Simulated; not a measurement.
# Ir6In5B2, PBE: a self-consistent calculation at fixed positions

Program: an electronic-structure code (development build), plane waves with its own PAW datasets. The cell is a known structure type with other elements put in, then strained and with its atoms displaced. It was generated, and needn't be a real material.

## Input

Lengths are in Å, energies in eV and positions fractional. Keys for the starting density, mixing and convergence are left out.

```yaml
crystal:
  lattice:
    - [6.716882, -0.122022, 0.079747]
    - [-3.464115, 5.848221, -0.115549]
    - [0.067672, -0.074151, 5.623924]
  atoms:
    - { symbol: Ir, position: [0.261364, 0.000995, 0.304829] }
    - { symbol: Ir, position: [0.706296, 0.71119, 0.771093] }
    - { symbol: Ir, position: [0.985037, 0.235007, 0.271598] }
    - { symbol: Ir, position: [0.269438, 0.02816, 0.77396] }
    - { symbol: Ir, position: [0.739751, 0.744946, 0.27836] }
    - { symbol: Ir, position: [0.017286, 0.240752, 0.742156] }
    - { symbol: In, position: [0.312362, 0.663685, 0.482047] }
    - { symbol: In, position: [0.668245, 0.322744, 0.534312] }
    - { symbol: In, position: [0.98648, 0.604055, 0.003112] }
    - { symbol: In, position: [0.608713, 0.010313, 0.972493] }
    - { symbol: In, position: [0.408759, 0.403611, 0.986506] }
    - { symbol: B, position: [0.005228, 0.990318, 0.990776] }
    - { symbol: B, position: [0.986135, 0.998437, 0.501852] }
kpoints:
  mp_grid: { grid: [3, 3, 3], shift: [0.0, 0.5, 0.0] }
magnetization:
  spin_polarized: false
scf:
  occupations: { method: fermi_dirac }
  lower_state_search: "off"
hamiltonian:
  pseudopotentials: { kind: paw }
  xc: pbe
basis:
  ecutwfc: 420
```

## Result

- Free energy: -99912.8844 eV per cell, -7685.6065 eV per atom (its zero depends on the PAW datasets)
- Energy extrapolated to zero smearing: -99912.7829 eV per cell
- Valence electrons: 173
- k-points at the start of the run: 14
- Spin: not polarised

Electrons near each atom are the smooth valence density's integral over a sphere (radii in Å: Ir 1.40, In 1.40, B 1.15). The spheres may overlap, only waves up to 11 Å⁻¹ are summed, and the values aren't ionic charges.

| Atom | Electrons |
|---|---|
| Ir 1 | 16.06 |
| Ir 2 | 16.24 |
| Ir 3 | 16.12 |
| Ir 4 | 16.35 |
| Ir 5 | 16.12 |
| Ir 6 | 16.28 |
| In 7 | 11.49 |
| In 8 | 11.54 |
| In 9 | 11.57 |
| In 10 | 11.69 |
| In 11 | 11.98 |
| B 12 | 3.15 |
| B 13 | 3.43 |

Long-wave Fourier components of the smooth valence density, as its integral over the cell times exp(-iG·r), in electrons:

| h k l | d, Å | Re | Im |
|---|---|---|---|
| 1 -1 0 | 5.898 | 17.6 | -0.88 |
| 0 1 0 | 5.783 | 14.7 | -3.56 |
| 1 0 0 | 5.717 | 9.68 | 0.80 |
| 0 0 1 | 5.621 | 4.85 | 4.72 |
| 1 -1 1 | 4.139 | 7.57 | 1.43 |
| 0 1 -1 | 4.083 | -5.91 | 3.29 |
| 1 0 1 | 4.022 | -0.09 | -2.15 |
| 1 -1 -1 | 4.003 | 3.09 | -4.38 |
| 1 0 -1 | 3.994 | -0.32 | 9.27 |
| 0 1 1 | 3.980 | 5.83 | -0.26 |
| 1 -2 0 | 3.396 | -15.1 | -23.3 |
| 2 -1 0 | 3.356 | -15.5 | 28.4 |
| 1 1 0 | 3.292 | -13.3 | -29.7 |
| 1 -2 1 | 2.952 | -25.1 | 17.6 |

This state isn't known to be the ground state.
